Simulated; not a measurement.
# Al2Fe2Se6, RPBE: a self-consistent calculation at fixed positions

Program: an electronic-structure code (development build), plane waves with its own PAW datasets. The cell is a known structure type with other elements put in, then strained and with its atoms displaced. It was generated, and needn't be a real material.

## Input

Lengths are in Å, energies in eV and positions fractional. Keys for the starting density, mixing and convergence are left out.

```yaml
crystal:
  lattice:
    - [3.898846, -0.019966, -0.038396]
    - [1.980326, -5.965633, 0.080664]
    - [0.088756, 0.149146, -8.447174]
  atoms:
    - { symbol: Al, position: [0.731273, 0.497061, 0.750878] }
    - { symbol: Al, position: [0.240104, 0.50809, 0.254819] }
    - { symbol: Fe, position: [0.020289, 0.014586, 0.005866] }
    - { symbol: Fe, position: [0.982359, 0.0214, 0.506653] }
    - { symbol: Se, position: [0.333735, 0.277367, 0.956326] }
    - { symbol: Se, position: [0.657264, 0.702431, 0.433766] }
    - { symbol: Se, position: [0.646502, 0.718111, 0.055545] }
    - { symbol: Se, position: [0.389524, 0.290485, 0.549152] }
    - { symbol: Se, position: [0.059471, 0.828457, 0.756746] }
    - { symbol: Se, position: [0.914989, 0.13968, 0.254973] }
kpoints:
  mp_grid: { grid: [5, 3, 2], shift: [0.5, 0.5, 0.0] }
magnetization:
  spin_polarized: true
  magnetic_field: -32.19
scf:
  occupations: { method: gaussian, width: 0.06 }
hamiltonian:
  pseudopotentials: { kind: paw }
  xc: rpbe
basis:
  ecutwfc: 420
```

## Result

- Free energy: -42903.0002 eV per cell, -4290.3000 eV per atom (its zero depends on the PAW datasets)
- Energy extrapolated to zero smearing: -42902.9928 eV per cell
- Valence electrons: 134
- k-points at the start of the run: 16
- Spin: collinear
- Total spin moment of the cell: about -0.3 μB

Electrons near each atom are the smooth valence density's integral over a sphere (radii in Å: Al 1.40, Fe 1.40, Se 1.40). The spheres may overlap, only waves up to 11 Å⁻¹ are summed, and the values aren't ionic charges. The spin moments are the program's own, from other spheres that don't overlap.

| Atom | Electrons | Spin moment, μB |
|---|---|---|
| Al 1 | 1.69 | 0.00 |
| Al 2 | 1.73 | -0.01 |
| Fe 3 | 15.75 | 2.32 |
| Fe 4 | 15.54 | -2.59 |
| Se 5 | 14.99 | 0.01 |
| Se 6 | 14.95 | -0.03 |
| Se 7 | 14.92 | 0.01 |
| Se 8 | 15.02 | -0.04 |
| Se 9 | 15.09 | 0.00 |
| Se 10 | 15.22 | 0.00 |

Long-wave Fourier components of the smooth valence density, as its integral over the cell times exp(-iG·r), in electrons:

| h k l | d, Å | Re | Im |
|---|---|---|---|
| 0 0 1 | 8.442 | 0.65 | -2.52 |
| 0 1 0 | 5.953 | 27.7 | -1.84 |
| 0 1 -1 | 4.946 | 7.20 | 3.00 |
| 0 1 1 | 4.788 | -2.63 | 0.39 |
| 0 0 2 | 4.221 | 38.4 | 0.42 |
| 1 1 0 | 3.716 | 15.4 | 1.05 |
| 1 0 0 | 3.693 | 17.1 | 3.08 |
| 0 1 -2 | 3.501 | 6.23 | -5.50 |
| 1 0 1 | 3.421 | 23.3 | -4.67 |
| 1 1 1 | 3.413 | -26.8 | -5.08 |
| 1 1 -1 | 3.390 | 17.6 | -4.58 |
| 0 1 2 | 3.388 | 2.06 | -8.21 |
| 1 0 -1 | 3.346 | -18.6 | -7.46 |
| 0 2 0 | 2.976 | -23.6 | -8.16 |

This state isn't known to be the ground state.
